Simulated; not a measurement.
# CoH5O, a composed functional: a self-consistent calculation at fixed positions

Program: an electronic-structure code (development build), plane waves with its own PAW datasets. The system is an isolated atom, molecule or cluster in a periodic box.

## Input

Lengths are in Å, energies in eV and positions fractional. Keys for the starting density, mixing and convergence are left out.

```yaml
crystal:
  lattice:
    - [15.968941, 0.0, 0.0]
    - [0.0, 15.968941, 0.0]
    - [0.0, 0.0, 15.968941]
  atoms:
    - { symbol: Co, position: [0.5, 0.5, 0.5] }
    - { symbol: H, position: [0.556672449, 0.556672449, 0.556672449] }
    - { symbol: H, position: [0.556672449, 0.443327551, 0.443327551] }
    - { symbol: H, position: [0.443327551, 0.556672449, 0.443327551] }
    - { symbol: O, position: [0.434483953, 0.434483953, 0.565516047] }
    - { symbol: H, position: [0.433280543, 0.433280543, 0.626235116] }
    - { symbol: H, position: [0.393603437, 0.393603437, 0.546880904] }
kpoints:
  mp_grid: { grid: [1, 1, 1], shift: [0, 0, 0] }
magnetization:
  spin_polarized: false
scf:
  occupations: { method: fermi_dirac }
hamiltonian:
  pseudopotentials: { kind: paw }
  xc:
    exchange: pbe
    correlation: pbe
    exx: [{ coeff: 0.256, omega: 0.693 }, { coeff: 0.043 }]
basis:
  ecutwfc: 420
```

## Result

- Free energy: -5765.8160 eV per cell, -823.6880 eV per atom (its zero depends on the PAW datasets)
- Valence electrons: 28
- k-points at the start of the run: 1
- Spin: not polarised

Electrons near each atom are the smooth valence density's integral over a sphere (radii in Å: Co 1.39, H 0.66, O 0.95). The spheres may overlap, only waves up to 11 Å⁻¹ are summed, and the values aren't ionic charges.

| Atom | Electrons |
|---|---|
| Co 1 | 17.09 |
| H 2 | 0.64 |
| H 3 | 0.64 |
| H 4 | 0.64 |
| O 5 | 6.08 |
| H 6 | 1.03 |
| H 7 | 1.03 |

Long-wave Fourier components of the smooth valence density, as its integral over the cell times exp(-iG·r), in electrons:

| h k l | d, Å | Re | Im |
|---|---|---|---|
| 0 0 1 | 15.969 | -26.6 | 2.75 |
| 0 1 0 | 15.969 | -26.7 | -2.76 |
| 1 0 0 | 15.969 | -26.7 | -2.76 |
| 0 1 1 | 11.292 | 26.6 | 0.00 |
| 0 1 -1 | 11.292 | 24.2 | 4.88 |
| 1 0 1 | 11.292 | 26.6 | 0.00 |
| 1 0 -1 | 11.292 | 24.2 | 4.88 |
| 1 1 0 | 11.292 | 24.2 | 4.86 |
| 1 -1 0 | 11.292 | 26.7 | 0.00 |
| 1 1 1 | 9.220 | -25.4 | -2.81 |
| 1 1 -1 | 9.220 | -21.1 | -5.79 |
| 1 -1 1 | 9.220 | -25.5 | 2.86 |
| 1 -1 -1 | 9.220 | -25.5 | -2.86 |
| 0 0 2 | 7.984 | 23.0 | -4.68 |

This state isn't known to be the ground state.
